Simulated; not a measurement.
# Lu2Fe4O8, PBE +U: a self-consistent calculation at fixed positions

Program: an electronic-structure code (development build), plane waves with its own PAW datasets. The cell matches entry 9007824 of the Crystallography Open Database, at 0.968 times its volume per atom.

## Input

Lengths are in Å, energies in eV and positions fractional. Keys for the starting density, mixing and convergence are left out.

```yaml
crystal:
  lattice:
    - [1.70188078, 0.98258561, 8.33644582]
    - [-3.40376157, 1.96517123, 16.67289164]
    - [0.0, -1.96516134, 8.33644582]
  atoms:
    - { symbol: Lu, position: [0.0, 0.0, 0.0], spin: 0.0 }
    - { symbol: Lu, position: [0.0, 0.5, 0.0], spin: 0.0 }
    - { symbol: Fe, position: [0.21518, 0.10759, 0.21518], spin: 4.0 }
    - { symbol: Fe, position: [0.21518, 0.60759, 0.21518], spin: -4.0 }
    - { symbol: Fe, position: [0.78482, 0.39241, 0.78482], spin: 4.0 }
    - { symbol: Fe, position: [0.78482, 0.89241, 0.78482], spin: -4.0 }
    - { symbol: O, position: [0.1281, 0.06405, 0.1281], spin: 0.0 }
    - { symbol: O, position: [0.1281, 0.56405, 0.1281], spin: 0.0 }
    - { symbol: O, position: [0.8719, 0.43595, 0.8719], spin: 0.0 }
    - { symbol: O, position: [0.8719, 0.93595, 0.8719], spin: 0.0 }
    - { symbol: O, position: [0.2926, 0.1463, 0.2926], spin: 0.0 }
    - { symbol: O, position: [0.2926, 0.6463, 0.2926], spin: 0.0 }
    - { symbol: O, position: [0.7074, 0.3537, 0.7074], spin: 0.0 }
    - { symbol: O, position: [0.7074, 0.8537, 0.7074], spin: 0.0 }
kpoints:
  mp_grid: { grid: [6, 3, 6], shift: [0.0, 0.5, 0.0] }
magnetization:
  spin_polarized: true
scf:
  occupations: { method: fermi_dirac, width: 0.0602 }
hamiltonian:
  pseudopotentials: { kind: paw }
  xc: pbe
  hubbard:
    projectors: all-electron-ortho-atomic
    sites: [{ species: Fe, l: d, u_eff: 4.95 }]
basis:
  ecutwfc: 420
```

## Result

- Free energy: -51926.6842 eV per cell, -3709.0489 eV per atom (its zero depends on the PAW datasets)
- Energy extrapolated to zero smearing: -51926.6842 eV per cell
- Valence electrons: 162
- k-points at the start of the run: 56 (the crystal's symmetry wasn't imposed)
- Spin: collinear
- Total spin moment of the cell: about 2.0 μB

Electrons near each atom are the smooth valence density's integral over a sphere (radii in Å: Lu 1.40, Fe 1.40, O 0.95). The spheres may overlap, only waves up to 11 Å⁻¹ are summed, and the values aren't ionic charges. The spin moments are the program's own, from other spheres that don't overlap.

| Atom | Electrons | Spin moment, μB |
|---|---|---|
| Lu 1 | 23.19 | 0.00 |
| Lu 2 | 23.19 | 0.00 |
| Fe 3 | 15.69 | 3.79 |
| Fe 4 | 15.91 | -3.20 |
| Fe 5 | 15.69 | 3.79 |
| Fe 6 | 15.91 | -3.20 |
| O 7 | 5.75 | 0.14 |
| O 8 | 5.75 | 0.18 |
| O 9 | 5.75 | 0.14 |
| O 10 | 5.75 | 0.18 |
| O 11 | 5.80 | 0.11 |
| O 12 | 5.80 | -0.02 |
| O 13 | 5.80 | 0.11 |
| O 14 | 5.80 | -0.02 |

Long-wave Fourier components of the smooth valence density, as its integral over the cell times exp(-iG·r), in electrons:

| h k l | d, Å | Re | Im |
|---|---|---|---|
| 1 2 1 | 8.336 | 9.53 | 0.00 |
| 0 1 0 | 5.855 | 0.00 | 0.19 |
| 1 1 1 | 5.079 | 0.00 | -0.17 |
| 1 3 1 | 4.548 | 0.00 | -0.27 |
| 2 4 2 | 4.168 | 30.1 | 0.00 |
| 2 3 2 | 3.601 | 0.00 | 0.33 |
| 1 1 0 | 3.335 | 0.00 | 0.42 |
| 0 1 1 | 3.335 | 0.00 | 0.40 |
| 2 5 2 | 3.222 | 0.00 | 0.17 |
| 0 0 1 | 2.928 | 51.3 | 0.00 |
| 0 2 0 | 2.928 | 51.3 | 0.00 |
| 1 0 0 | 2.928 | 51.3 | 0.00 |
| 2 3 1 | 2.903 | 0.00 | -0.07 |
| 1 3 2 | 2.903 | 0.00 | -0.07 |

This state isn't known to be the ground state.
